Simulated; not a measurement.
# Pd2Ti, PBE: a self-consistent calculation at fixed positions

Program: an electronic-structure code (development build), plane waves with its own PAW datasets. The cell is a known structure type with other elements put in, then strained and with its atoms displaced. It was generated, and needn't be a real material.

## Input

Lengths are in Å, energies in eV and positions fractional. Keys for the starting density, mixing and convergence are left out.

```yaml
crystal:
  lattice:
    - [-0.082042, 3.83113, 0.033018]
    - [3.752762, -0.082042, 0.003949]
    - [1.830763, 1.836105, -4.439441]
  atoms:
    - { symbol: Pd, position: [0.817233, 0.259222, 0.500421], spin: 1.0 }
    - { symbol: Pd, position: [0.203481, 0.760032, 0.5067], spin: -1.0 }
    - { symbol: Ti, position: [0.991738, 0.005133, 0.022222], spin: -1.0 }
kpoints:
  mp_grid: { grid: [5, 5, 4], shift: [0.0, 0.0, 0.5] }
magnetization:
  spin_polarized: true
scf:
  occupations: { method: fermi_dirac }
hamiltonian:
  pseudopotentials: { kind: paw }
  xc: pbe
basis:
  ecutwfc: 420
```

## Result

- Free energy: -16444.4724 eV per cell, -5481.4908 eV per atom (its zero depends on the PAW datasets)
- Energy extrapolated to zero smearing: -16444.4121 eV per cell
- Valence electrons: 48
- k-points at the start of the run: 50
- Spin: collinear
- Total spin moment of the cell: about -0.7 μB

Electrons near each atom are the smooth valence density's integral over a sphere (radii in Å: Pd 1.40, Ti 1.40). The spheres may overlap, only waves up to 11 Å⁻¹ are summed, and the values aren't ionic charges. The spin moments are the program's own, from other spheres that don't overlap.

| Atom | Electrons | Spin moment, μB |
|---|---|---|
| Pd 1 | 17.39 | 0.03 |
| Pd 2 | 17.39 | 0.03 |
| Ti 3 | 10.47 | -0.56 |

Long-wave Fourier components of the smooth valence density, as its integral over the cell times exp(-iG·r), in electrons:

| h k l | d, Å | Re | Im |
|---|---|---|---|
| 0 0 1 | 4.457 | -20.1 | -0.64 |
| 1 0 0 | 3.540 | 17.1 | -0.17 |
| 1 0 1 | 3.496 | -0.61 | 0.04 |
| 0 1 0 | 3.460 | 7.98 | -0.25 |
| 0 1 1 | 3.454 | 7.21 | -1.31 |
| 1 -1 0 | 2.739 | -13.4 | 0.66 |
| 1 1 1 | 2.623 | -12.8 | 2.08 |
| 1 0 -1 | 2.367 | -1.13 | 1.42 |
| 1 -1 -1 | 2.344 | 22.6 | 1.59 |
| 0 1 -1 | 2.332 | 5.96 | 0.61 |
| 1 0 2 | 2.328 | 11.1 | -1.91 |
| 0 1 2 | 2.326 | 6.12 | -1.83 |
| 1 -1 1 | 2.323 | 22.7 | -0.77 |
| 1 1 0 | 2.274 | 22.0 | -1.96 |

This state isn't known to be the ground state.
